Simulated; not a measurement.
# O4H8Pt4Sn4Zr4, a composed functional: a self-consistent calculation at fixed positions

Program: an electronic-structure code (development build), plane waves with its own PAW datasets. The cell is a stack of two films. It was generated, and needn't be a real material.

## Input

Lengths are in Å, energies in eV and positions fractional. Keys for the starting density, mixing and convergence are left out.

```yaml
crystal:
  lattice:
    - [4.54025, 0.015675, -0.002587]
    - [0.015675, 4.559902, -0.014737]
    - [-0.009184, -0.052313, 16.19386]
  atoms:
    - { symbol: O, position: [0.878696, 0.654466, 0.067153] }
    - { symbol: O, position: [0.87815, 0.148912, 0.177744] }
    - { symbol: O, position: [0.370503, 0.647079, 0.160269] }
    - { symbol: O, position: [0.379531, 0.146045, 0.048879] }
    - { symbol: H, position: [0.043407, 0.652173, 0.028216] }
    - { symbol: H, position: [0.881276, 0.993181, 0.138714] }
    - { symbol: H, position: [0.730518, 0.649362, 0.024898] }
    - { symbol: H, position: [0.87757, 0.315682, 0.136536] }
    - { symbol: H, position: [0.225443, 0.640309, 0.198231] }
    - { symbol: H, position: [0.384055, 0.974576, 0.085442] }
    - { symbol: H, position: [0.542931, 0.642473, 0.199597] }
    - { symbol: H, position: [0.391506, 0.317694, 0.085958] }
    - { symbol: Pt, position: [0.726273, 0.559451, 0.389863] }
    - { symbol: Pt, position: [0.214402, 0.063414, 0.572802] }
    - { symbol: Pt, position: [0.725105, 0.558806, 0.75349] }
    - { symbol: Pt, position: [0.221155, 0.056069, 0.934126] }
    - { symbol: Sn, position: [0.223842, 0.061989, 0.392931] }
    - { symbol: Sn, position: [0.727119, 0.558231, 0.571432] }
    - { symbol: Sn, position: [0.214534, 0.063194, 0.754644] }
    - { symbol: Sn, position: [0.716841, 0.571018, 0.935614] }
    - { symbol: Zr, position: [0.227032, 0.57374, 0.301385] }
    - { symbol: Zr, position: [0.720507, 0.061475, 0.483352] }
    - { symbol: Zr, position: [0.215107, 0.574134, 0.66335] }
    - { symbol: Zr, position: [0.727634, 0.074095, 0.847768] }
kpoints:
  mp_grid: { grid: [4, 4, 2], shift: [0.5, 0.5, 0.5] }
magnetization:
  spin_polarized: false
scf:
  occupations: { method: fermi_dirac }
  lower_state_search: "off"
hamiltonian:
  pseudopotentials: { kind: paw }
  xc: { exchange: { slater: 0.51, pbe: 0.49 }, correlation: pbe }
basis:
  ecutwfc: 420
```

## Result

- Free energy: -91798.9929 eV per cell, -3824.9580 eV per atom (its zero depends on the PAW datasets)
- Energy extrapolated to zero smearing: -91798.8542 eV per cell
- Valence electrons: 208
- k-points at the start of the run: 16
- Spin: not polarised

Electrons near each atom are the smooth valence density's integral over a sphere (radii in Å: O 0.95, H 0.66, Pt 1.40, Sn 1.40, Zr 1.40). The spheres may overlap, only waves up to 11 Å⁻¹ are summed, and the values aren't ionic charges.

| Atom | Electrons |
|---|---|
| O 1 | 6.01 |
| O 2 | 5.93 |
| O 3 | 6.00 |
| O 4 | 6.01 |
| H 5 | 1.03 |
| H 6 | 1.11 |
| H 7 | 1.27 |
| H 8 | 0.94 |
| H 9 | 1.33 |
| H 10 | 1.00 |
| H 11 | 0.95 |
| H 12 | 0.99 |
| Pt 13 | 17.03 |
| Pt 14 | 17.09 |
| Pt 15 | 17.06 |
| Pt 16 | 17.05 |
| Sn 17 | 12.57 |
| Sn 18 | 12.58 |
| Sn 19 | 12.53 |
| Sn 20 | 12.67 |
| Zr 21 | 10.30 |
| Zr 22 | 10.44 |
| Zr 23 | 10.43 |
| Zr 24 | 10.46 |

Long-wave Fourier components of the smooth valence density, as its integral over the cell times exp(-iG·r), in electrons:

| h k l | d, Å | Re | Im |
|---|---|---|---|
| 0 0 1 | 16.194 | -15.3 | 25.8 |
| 0 0 2 | 8.097 | 11.5 | 15.8 |
| 0 0 3 | 5.398 | 5.79 | -4.77 |
| 0 1 0 | 4.560 | -0.12 | 1.83 |
| 1 0 0 | 4.540 | 2.32 | 0.53 |
| 0 1 -1 | 4.396 | 1.16 | -9.14 |
| 0 1 1 | 4.382 | 9.85 | 7.40 |
| 1 0 -1 | 4.373 | 2.95 | -0.01 |
| 1 0 1 | 4.370 | -5.96 | 0.68 |
| 0 0 4 | 4.048 | -10.9 | 3.51 |
| 0 1 -2 | 3.984 | 16.6 | -15.3 |
| 0 1 2 | 3.962 | 24.1 | 0.03 |
| 1 0 -2 | 3.962 | 11.3 | 10.2 |
| 1 0 2 | 3.958 | -16.7 | 2.75 |

This state isn't known to be the ground state.
